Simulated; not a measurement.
# S2Na3, PBE: a self-consistent calculation at fixed positions

Program: an electronic-structure code (development build), plane waves with its own PAW datasets. The cell is a crystal's, with a point defect. It was generated, and needn't be a real material.

## Input

Lengths are in Å, energies in eV and positions fractional. Keys for the starting density, mixing and convergence are left out.

```yaml
crystal:
  lattice:
    - [-3.319765, 6.285067, 3.254301]
    - [3.349091, -0.036294, 3.356215]
    - [3.26344, 3.089692, 0.049357]
  atoms:
    - { symbol: S, position: [0.994575, 0.026393, 0.972923] }
    - { symbol: S, position: [0.492118, 0.449042, 0.042671] }
    - { symbol: Na, position: [0.112318, 0.352152, 0.246759] }
    - { symbol: Na, position: [0.370525, 0.162274, 0.711445] }
    - { symbol: Na, position: [0.857322, 0.611061, 0.770271] }
kpoints:
  mp_grid: { grid: [3, 5, 5], shift: [0.5, 0.5, 0.5] }
magnetization:
  spin_polarized: false
scf:
  occupations: { method: fermi_dirac }
  lower_state_search: "off"
hamiltonian:
  pseudopotentials: { kind: paw }
  xc: pbe
basis:
  ecutwfc: 420
```

## Result

- Free energy: -6266.7063 eV per cell, -1253.3413 eV per atom (its zero depends on the PAW datasets)
- Energy extrapolated to zero smearing: -6266.5989 eV per cell
- Valence electrons: 39
- k-points at the start of the run: 38
- Spin: not polarised

Electrons near each atom are the smooth valence density's integral over a sphere (radii in Å: S 1.32, Na 1.40). The spheres may overlap, only waves up to 11 Å⁻¹ are summed, and the values aren't ionic charges.

| Atom | Electrons |
|---|---|
| S 1 | 5.25 |
| S 2 | 5.14 |
| Na 3 | 8.35 |
| Na 4 | 8.36 |
| Na 5 | 8.28 |

Long-wave Fourier components of the smooth valence density, as its integral over the cell times exp(-iG·r), in electrons:

| h k l | d, Å | Re | Im |
|---|---|---|---|
| 1 0 0 | 7.463 | 5.83 | -5.02 |
| 0 1 0 | 4.005 | -5.96 | -9.33 |
| 0 1 1 | 3.965 | -6.11 | 4.31 |
| 1 -1 0 | 3.806 | 9.84 | -7.21 |
| 1 0 1 | 3.773 | -3.23 | -2.36 |
| 1 1 1 | 3.748 | 6.38 | -6.85 |
| 2 0 0 | 3.732 | 6.45 | 7.66 |
| 0 0 1 | 3.677 | 6.34 | 6.52 |
| 1 1 0 | 3.305 | -14.3 | -0.78 |
| 1 -1 -1 | 3.297 | -14.4 | -0.51 |
| 2 0 1 | 3.125 | -14.3 | -3.64 |
| 2 -1 0 | 2.993 | 4.08 | 5.03 |
| 1 0 -1 | 2.967 | 6.66 | 5.85 |
| 2 1 1 | 2.954 | 3.51 | 6.26 |

This state isn't known to be the ground state.
